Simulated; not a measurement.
# SnScPd2, BLYP: a self-consistent calculation at fixed positions

Program: an electronic-structure code (development build), plane waves with its own PAW datasets. The cell matches entry 1522424 of the Crystallography Open Database, at 0.975 times its volume per atom.

## Input

Lengths are in Å, energies in eV and positions fractional. Keys for the starting density, mixing and convergence are left out.

```yaml
crystal:
  lattice:
    - [0.0, 3.224378, 3.224378]
    - [3.224378, 0.0, 3.224378]
    - [3.224378, 3.224378, 0.0]
  atoms:
    - { symbol: Sn, position: [0.5, 0.5, 0.5] }
    - { symbol: Sc, position: [0.0, 0.0, 0.0] }
    - { symbol: Pd, position: [0.25, 0.25, 0.25] }
    - { symbol: Pd, position: [0.75, 0.75, 0.75] }
kpoints:
  mp_grid: { grid: [5, 5, 5], shift: [0.0, 0.0, 0.0] }
magnetization:
  spin_polarized: false
scf:
  occupations: { method: fermi_dirac }
  lower_state_search: "off"
hamiltonian:
  pseudopotentials: { kind: paw }
  xc: blyp
basis:
  ecutwfc: 420
```

## Result

- Free energy: -22160.3227 eV per cell, -5540.0807 eV per atom (its zero depends on the PAW datasets)
- Energy extrapolated to zero smearing: -22160.2841 eV per cell
- Valence electrons: 61
- k-points at the start of the run: 10
- Spin: not polarised

Electrons near each atom are the smooth valence density's integral over a sphere (radii in Å: Sn 1.40, Sc 1.40, Pd 1.40). The spheres may overlap, only waves up to 11 Å⁻¹ are summed, and the values aren't ionic charges.

| Atom | Electrons |
|---|---|
| Sn 1 | 12.48 |
| Sc 2 | 9.72 |
| Pd 3 | 17.50 |
| Pd 4 | 17.50 |

Long-wave Fourier components of the smooth valence density, as its integral over the cell times exp(-iG·r), in electrons:

| h k l | d, Å | Re | Im |
|---|---|---|---|
| 0 0 1 | 3.723 | -2.17 | 0.00 |
| 0 1 0 | 3.723 | -2.17 | 0.00 |
| 1 0 0 | 3.723 | -2.17 | 0.00 |
| 1 1 1 | 3.723 | -2.17 | 0.00 |
| 0 1 1 | 3.224 | -9.30 | 0.00 |
| 1 0 1 | 3.224 | -9.30 | 0.00 |
| 1 1 0 | 3.224 | -9.30 | 0.00 |
| 0 1 -1 | 2.280 | 28.7 | 0.00 |
| 1 0 -1 | 2.280 | 28.7 | 0.00 |
| 1 1 2 | 2.280 | 28.7 | 0.00 |
| 1 2 1 | 2.280 | 28.7 | 0.00 |
| 1 -1 0 | 2.280 | 28.7 | 0.00 |
| 2 1 1 | 2.280 | 28.7 | 0.00 |
| 0 1 2 | 1.944 | -1.09 | 0.00 |

This state isn't known to be the ground state.
